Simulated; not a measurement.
# O5Li5Bi, a composed functional: a self-consistent calculation at fixed positions

Program: an electronic-structure code (development build), plane waves with its own PAW datasets. The cell is a known structure type with other elements put in, at an estimated volume, with no exact symmetry. It was generated, and needn't be a real material.

## Input

Lengths are in Å, energies in eV and positions fractional. Keys for the starting density, mixing and convergence are left out.

```yaml
crystal:
  lattice:
    - [0.00331681, 4.24750495, 0.01793967]
    - [5.12181427, -2.11976889, -0.03196093]
    - [2.06427242, -0.02263715, -5.67119916]
  atoms:
    - { symbol: O, position: [0.513777, 0.963781, 0.900592] }
    - { symbol: O, position: [0.85766, 0.697575, 0.272009] }
    - { symbol: Li, position: [0.339168, 0.605517, 0.376318] }
    - { symbol: Bi, position: [0.964983, 0.008776, 0.018737] }
    - { symbol: Li, position: [0.711099, 0.442306, 0.666844] }
    - { symbol: O, position: [0.113784, 0.263387, 0.670494] }
    - { symbol: Li, position: [0.972376, 0.932917, 0.447651] }
    - { symbol: Li, position: [0.59072, 0.30048, 0.166941] }
    - { symbol: O, position: [0.903781, 0.677682, 0.805243] }
    - { symbol: O, position: [0.12798, 0.303421, 0.176613] }
    - { symbol: Li, position: [0.346728, 0.566465, 0.869228] }
kpoints:
  mp_grid: { grid: [5, 4, 3], shift: [0.5, 0.5, 0.0] }
magnetization:
  spin_polarized: false
scf:
  occupations: { method: fermi_dirac }
  lower_state_search: "off"
hamiltonian:
  pseudopotentials: { kind: paw }
  xc: { exchange: pbe, correlation: lda }
basis:
  ecutwfc: 420
```

## Result

- Free energy: -16408.6215 eV per cell, -1491.6929 eV per atom (its zero depends on the PAW datasets)
- Energy extrapolated to zero smearing: -16408.6195 eV per cell
- Valence electrons: 60
- k-points at the start of the run: 30
- Spin: not polarised

Electrons near each atom are the smooth valence density's integral over a sphere (radii in Å: O 0.95, Li 1.40, Bi 1.40). The spheres may overlap, only waves up to 11 Å⁻¹ are summed, and the values aren't ionic charges.

| Atom | Electrons |
|---|---|
| O 1 | 5.66 |
| O 2 | 5.88 |
| Li 3 | 2.87 |
| Bi 4 | 13.63 |
| Li 5 | 3.64 |
| O 6 | 5.65 |
| Li 7 | 3.49 |
| Li 8 | 2.90 |
| O 9 | 5.64 |
| O 10 | 5.72 |
| Li 11 | 3.35 |

Long-wave Fourier components of the smooth valence density, as the integral over the cell of the density times exp(-iG·r), in electrons:

| h k l | d, Å | Re | Im |
|---|---|---|---|
| 0 0 1 | 5.662 | 15.1 | 1.19 |
| 0 1 0 | 4.807 | 5.04 | 0.42 |
| 0 1 1 | 4.516 | 11.6 | 0.24 |
| 1 0 0 | 3.891 | 17.1 | 2.47 |
| 1 -1 0 | 3.879 | 15.0 | 2.97 |
| 1 -1 -1 | 3.446 | 2.22 | 8.22 |
| 1 0 1 | 3.426 | 2.78 | -0.73 |
| 0 1 -1 | 3.163 | 10.3 | -0.50 |
| 1 0 -1 | 3.025 | 1.98 | 4.20 |
| 1 -1 1 | 3.000 | 2.04 | -2.06 |
| 0 1 2 | 2.921 | -1.00 | 1.38 |
| 0 0 2 | 2.831 | -4.70 | 0.65 |
| 1 -2 -1 | 2.619 | 6.82 | 7.58 |
| 1 1 1 | 2.618 | 4.11 | -0.68 |

This state isn't known to be the ground state.
